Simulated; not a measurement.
# Tm2PtSi4Al6, r2SCAN +U: a self-consistent calculation at fixed positions

Program: an electronic-structure code (development build), plane waves with its own PAW datasets. The cell is a known structure type with other elements put in, then strained and with its atoms displaced. It was generated, and needn't be a real material.

## Input

Lengths are in Å, energies in eV and positions fractional. Keys for the starting density, mixing and convergence are left out.

```yaml
crystal:
  lattice:
    - [4.09804, 0.03132, 0.04035]
    - [-2.021896, 3.571469, 0.109004]
    - [-1.875022, 1.789842, 16.514196]
  atoms:
    - { symbol: Tm, position: [0.421776, 0.554798, 0.30133] }
    - { symbol: Tm, position: [0.575864, 0.432699, 0.700793] }
    - { symbol: Pt, position: [0.006166, 0.995287, 0.006466] }
    - { symbol: Si, position: [0.132514, 0.855906, 0.402801] }
    - { symbol: Si, position: [0.850727, 0.13931, 0.591817] }
    - { symbol: Si, position: [0.711826, 0.239575, 0.201144] }
    - { symbol: Si, position: [0.255361, 0.719663, 0.796095] }
    - { symbol: Al, position: [0.816731, 0.190275, 0.444121] }
    - { symbol: Al, position: [0.181883, 0.827016, 0.56084] }
    - { symbol: Al, position: [0.700116, 0.311855, 0.045545] }
    - { symbol: Al, position: [0.316643, 0.696131, 0.954452] }
    - { symbol: Al, position: [0.074431, 0.967582, 0.142846] }
    - { symbol: Al, position: [0.968968, 0.083011, 0.844776] }
kpoints:
  mp_grid: { grid: [5, 5, 2], shift: [0.0, 0.5, 0.0] }
magnetization:
  spin_polarized: false
scf:
  occupations: { method: fermi_dirac, width: 0.0711 }
hamiltonian:
  pseudopotentials: { kind: paw }
  xc: r2scan
  hubbard:
    projectors: all-electron-ortho-atomic
    sites: [{ species: Tm, l: f, u: 7.33, j: 0.46 }]
basis:
  ecutwfc: 500
```

## Result

- Free energy: -44181.1477 eV per cell, -3398.5498 eV per atom (its zero depends on the PAW datasets)
- Energy extrapolated to zero smearing: -44181.0589 eV per cell
- Valence electrons: 98
- k-points at the start of the run: 26
- Spin: not polarised

Electrons near each atom are the smooth valence density's integral over a sphere (radii in Å: Tm 1.40, Pt 1.40, Si 1.40, Al 1.40). The spheres may overlap, only waves up to 11 Å⁻¹ are summed, and the values aren't ionic charges.

| Atom | Electrons |
|---|---|
| Tm 1 | 20.87 |
| Tm 2 | 20.90 |
| Pt 3 | 17.61 |
| Si 4 | 3.60 |
| Si 5 | 3.67 |
| Si 6 | 3.53 |
| Si 7 | 3.59 |
| Al 8 | 2.28 |
| Al 9 | 2.26 |
| Al 10 | 2.56 |
| Al 11 | 2.37 |
| Al 12 | 2.47 |
| Al 13 | 2.22 |

Eigenvalues of the Hubbard occupation matrices (for one spin):

- Tm 1 4f: 0.25 1.00 1.00 1.00 1.00 1.00 1.00
- Tm 2 4f: 0.27 1.00 1.00 1.00 1.00 1.00 1.00

Long-wave Fourier components of the smooth valence density, as its integral over the cell times exp(-iG·r), in electrons:

| h k l | d, Å | Re | Im |
|---|---|---|---|
| 0 0 1 | 16.456 | 3.04 | -0.51 |
| 0 0 2 | 8.228 | -14.9 | -1.16 |
| 0 0 3 | 5.486 | 41.9 | -2.93 |
| 0 0 4 | 4.114 | 22.4 | -3.01 |
| 1 0 0 | 3.582 | -14.4 | -0.81 |
| 0 1 1 | 3.580 | 30.2 | 0.00 |
| 0 1 0 | 3.552 | -15.6 | -1.17 |
| 1 -1 -1 | 3.530 | -15.8 | 0.54 |
| 1 0 -1 | 3.514 | 32.5 | -0.17 |
| 1 -1 0 | 3.489 | 29.4 | -1.51 |
| 1 0 1 | 3.486 | 6.73 | -0.92 |
| 0 1 2 | 3.446 | 27.2 | -0.65 |
| 1 -1 -2 | 3.416 | 9.79 | 0.07 |
| 0 1 -1 | 3.373 | 9.84 | 1.08 |

This state isn't known to be the ground state.
